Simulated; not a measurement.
# Mo4Si2, PBE0: a self-consistent calculation at fixed positions

Program: an electronic-structure code (development build), plane waves with its own PAW datasets. The cell is a known structure type with other elements put in, at an estimated volume. It was generated, and needn't be a real material.

## Input

Lengths are in Å, energies in eV and positions fractional. Keys for the starting density, mixing and convergence are left out.

```yaml
crystal:
  lattice:
    - [-2.971842, 2.971842, 2.53895]
    - [2.971842, -2.971842, 2.53895]
    - [2.971842, 2.971842, -2.53895]
  atoms:
    - { symbol: Mo, position: [0.6697, 0.1697, 0.8394] }
    - { symbol: Mo, position: [0.1697, 0.3303, 0.5] }
    - { symbol: Mo, position: [0.3303, 0.8303, 0.1606] }
    - { symbol: Mo, position: [0.8303, 0.6697, 0.5] }
    - { symbol: Si, position: [0.25, 0.25, 0.0] }
    - { symbol: Si, position: [0.75, 0.75, 0.0] }
kpoints:
  mp_grid: { grid: [3, 3, 3], shift: [0, 0, 0] }
magnetization:
  spin_polarized: false
scf:
  occupations: { method: fermi_dirac }
hamiltonian:
  pseudopotentials: { kind: paw }
  xc: pbe0
basis:
  ecutwfc: 420
```

## Result

The hybrid ran on the mesh above. Its free energy and density were then corrected to a 5×5×4 mesh, by adding the change that a PBE run showed between the two meshes.

- Free energy: -21104.4938 eV per cell, -3517.4156 eV per atom (its zero depends on the PAW datasets)
- Valence electrons: 64
- k-points at the start of the run: 6
- Spin: not polarised

Electrons near each atom are the smooth valence density's integral over a sphere (radii in Å: Mo 1.40, Si 1.40). The spheres may overlap, only waves up to 11 Å⁻¹ are summed, and the values aren't ionic charges.

| Atom | Electrons |
|---|---|
| Mo 1 | 12.70 |
| Mo 2 | 12.70 |
| Mo 3 | 12.70 |
| Mo 4 | 12.70 |
| Si 5 | 4.25 |
| Si 6 | 4.25 |

Long-wave Fourier components of the smooth valence density, as its integral over the cell times exp(-iG·r), in electrons:

| h k l | d, Å | Re | Im |
|---|---|---|---|
| 0 0 1 | 4.203 | -5.28 | 0.00 |
| 1 -1 0 | 4.203 | -5.28 | 0.00 |
| 1 -1 1 | 2.972 | -14.1 | 0.00 |
| 1 -1 -1 | 2.972 | -14.1 | 0.00 |
| 1 1 -1 | 2.539 | 23.8 | 0.00 |
| 2 -1 0 | 2.355 | 16.6 | 0.00 |
| 0 1 1 | 2.355 | 16.6 | 0.00 |
| 0 1 -2 | 2.355 | -16.6 | 0.00 |
| 1 0 1 | 2.355 | -16.6 | 0.00 |
| 1 0 -2 | 2.355 | 16.6 | 0.00 |
| 1 -2 0 | 2.355 | -16.6 | 0.00 |
| 1 -2 1 | 2.355 | 16.6 | 0.00 |
| 2 -1 -1 | 2.355 | -16.6 | 0.00 |
| 0 2 -1 | 2.173 | -5.03 | 0.00 |

This state isn't known to be the ground state.
